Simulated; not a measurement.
# CrCl2, PBE +U with spin-orbit coupling: a self-consistent calculation at fixed positions

Program: an electronic-structure code (development build), plane waves with its own PAW datasets. The cell is a known structure type with other elements put in, at an estimated volume. It was generated, and needn't be a real material.

## Input

Lengths are in Å, energies in eV and positions fractional. Keys for the starting density, mixing and convergence are left out.

```yaml
crystal:
  lattice:
    - [1.80727513, 3.13029064, 0.0]
    - [-1.80727513, 3.13029064, 0.0]
    - [0.0, 0.0, 5.85356236]
  atoms:
    - { symbol: Cr, position: [0.0, 0.0, 0.0], spin: 3, spin_axis: [0.5, 0.86603, 0.0] }
    - { symbol: Cl, position: [0.3333, 0.3334, 0.25] }
    - { symbol: Cl, position: [0.6667, 0.6666, 0.75] }
kpoints:
  mp_grid: { grid: [6, 6, 3], shift: [0.0, 0.0, 0.5] }
magnetization:
  noncollinear: true
  spin_orbit: true
scf:
  occupations: { method: fermi_dirac }
hamiltonian:
  pseudopotentials: { kind: paw_fr }
  xc: pbe
  hubbard:
    projectors: all-electron-ortho-atomic
    sites: [{ species: Cr, l: d, u_eff: 2.21 }]
basis:
  ecutwfc: 420
```

## Result

- Free energy: -5538.6770 eV per cell, -1846.2257 eV per atom (its zero depends on the PAW datasets)
- Energy extrapolated to zero smearing: -5538.6724 eV per cell
- Valence electrons: 28
- k-points at the start of the run: 56
- Spin: spinor wavefunctions
- Total spin moment of the cell: about (0.0, 0.0, -4.0) μB

Electrons near each atom are the smooth valence density's integral over a sphere (radii in Å: Cr 1.40, Cl 1.28). The spheres may overlap, only waves up to 11 Å⁻¹ are summed, and the values aren't ionic charges. The spin moments are the program's own, under a smooth weight round each atom that overlaps its neighbours', so an atom can show some of a neighbour's spin and they needn't add up to the total.

| Atom | Electrons | Spin moment (x, y, z), μB |
|---|---|---|
| Cr 1 | 12.89 | 0.01, -0.01, -3.39 |
| Cl 2 | 6.24 | 0.00, 0.00, -0.05 |
| Cl 3 | 6.24 | 0.00, 0.00, -0.05 |

Eigenvalues of the Hubbard occupation matrices (spin and orbital together):

- Cr 1 3d: 0.03 0.04 0.04 0.12 0.12 0.28 0.98 0.99 0.99 0.99

Long-wave Fourier components of the smooth valence density, as the integral over the cell of the density times exp(-iG·r), in electrons:

| h k l | d, Å | Re | Im |
|---|---|---|---|
| 0 0 1 | 5.854 | 12.2 | 0.00 |
| 0 1 0 | 3.130 | 5.85 | 0.00 |
| 1 0 0 | 3.130 | 5.86 | 0.00 |
| 1 1 0 | 3.130 | 5.86 | 0.00 |
| 0 0 2 | 2.927 | 2.47 | 0.00 |
| 0 1 1 | 2.760 | 3.48 | 0.00 |
| 0 1 -1 | 2.760 | 14.2 | 0.00 |
| 1 0 1 | 2.760 | 3.47 | 0.00 |
| 1 0 -1 | 2.760 | 14.2 | 0.00 |
| 1 1 1 | 2.760 | 14.2 | 0.00 |
| 1 1 -1 | 2.760 | 3.47 | 0.00 |
| 0 1 2 | 2.138 | 8.84 | 0.00 |
| 0 1 -2 | 2.138 | 9.02 | 0.00 |
| 1 0 2 | 2.138 | 8.84 | 0.00 |

This state isn't known to be the ground state.
